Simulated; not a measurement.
# Ba2NiMoSb6, PBEsol with spin-orbit coupling: a self-consistent calculation at fixed positions

Program: an electronic-structure code (development build), plane waves with its own PAW datasets. The cell is a known structure type with other elements put in, at an estimated volume. It was generated, and needn't be a real material.

## Input

Lengths are in Å, energies in eV and positions fractional. Keys for the starting density, mixing and convergence are left out.

```yaml
crystal:
  lattice:
    - [0.0, 5.002505, 5.002505]
    - [5.002505, 0.0, 5.002505]
    - [5.002505, 5.002505, 0.0]
  atoms:
    - { symbol: Ba, position: [0.25, 0.25, 0.25] }
    - { symbol: Ba, position: [0.75, 0.75, 0.75] }
    - { symbol: Ni, position: [0.5, 0.5, 0.5] }
    - { symbol: Mo, position: [0.0, 0.0, 0.0] }
    - { symbol: Sb, position: [0.7568, 0.2432, 0.2432] }
    - { symbol: Sb, position: [0.2432, 0.7568, 0.2432] }
    - { symbol: Sb, position: [0.2432, 0.7568, 0.7568] }
    - { symbol: Sb, position: [0.7568, 0.2432, 0.7568] }
    - { symbol: Sb, position: [0.2432, 0.2432, 0.7568] }
    - { symbol: Sb, position: [0.7568, 0.7568, 0.2432] }
kpoints:
  mp_grid: { grid: [3, 3, 3], shift: [0.0, 0.0, 0.0] }
magnetization:
  noncollinear: true
  spin_orbit: true
scf:
  occupations: { method: fermi_dirac, width: 0.0178 }
hamiltonian:
  pseudopotentials: { kind: paw_fr }
  xc: pbesol
basis:
  ecutwfc: 420
```

## Result

- Free energy: -60900.3073 eV per cell, -6090.0307 eV per atom (its zero depends on the PAW datasets)
- Energy extrapolated to zero smearing: -60900.2984 eV per cell
- Valence electrons: 142
- k-points at the start of the run: 4
- Spin: spinor wavefunctions, with every site's spin moment under 0.01 μB

Electrons near each atom are the smooth valence density's integral over a sphere (radii in Å: Ba 1.40, Ni 1.38, Mo 1.40, Sb 1.40). The spheres may overlap, only waves up to 11 Å⁻¹ are summed, and the values aren't ionic charges.

| Atom | Electrons |
|---|---|
| Ba 1 | 7.43 |
| Ba 2 | 7.43 |
| Ni 3 | 17.82 |
| Mo 4 | 13.63 |
| Sb 5 | 13.30 |
| Sb 6 | 13.30 |
| Sb 7 | 13.30 |
| Sb 8 | 13.30 |
| Sb 9 | 13.30 |
| Sb 10 | 13.30 |

Long-wave Fourier components of the smooth valence density, as its integral over the cell times exp(-iG·r), in electrons:

| h k l | d, Å | Re | Im |
|---|---|---|---|
| 0 0 1 | 5.776 | -1.53 | 0.00 |
| 0 1 0 | 5.776 | -1.53 | 0.00 |
| 1 0 0 | 5.776 | -1.53 | 0.00 |
| 1 1 1 | 5.776 | -1.53 | 0.00 |
| 0 1 1 | 5.003 | 38.6 | 0.00 |
| 1 0 1 | 5.003 | 38.6 | 0.00 |
| 1 1 0 | 5.003 | 38.6 | 0.00 |
| 0 1 -1 | 3.537 | 12.6 | 0.00 |
| 1 0 -1 | 3.537 | 12.6 | 0.00 |
| 1 1 2 | 3.537 | 12.6 | 0.00 |
| 1 2 1 | 3.537 | 12.6 | 0.00 |
| 1 -1 0 | 3.537 | 12.6 | 0.00 |
| 2 1 1 | 3.537 | 12.6 | 0.00 |
| 0 1 2 | 3.017 | -6.56 | 0.00 |

This state isn't known to be the ground state.
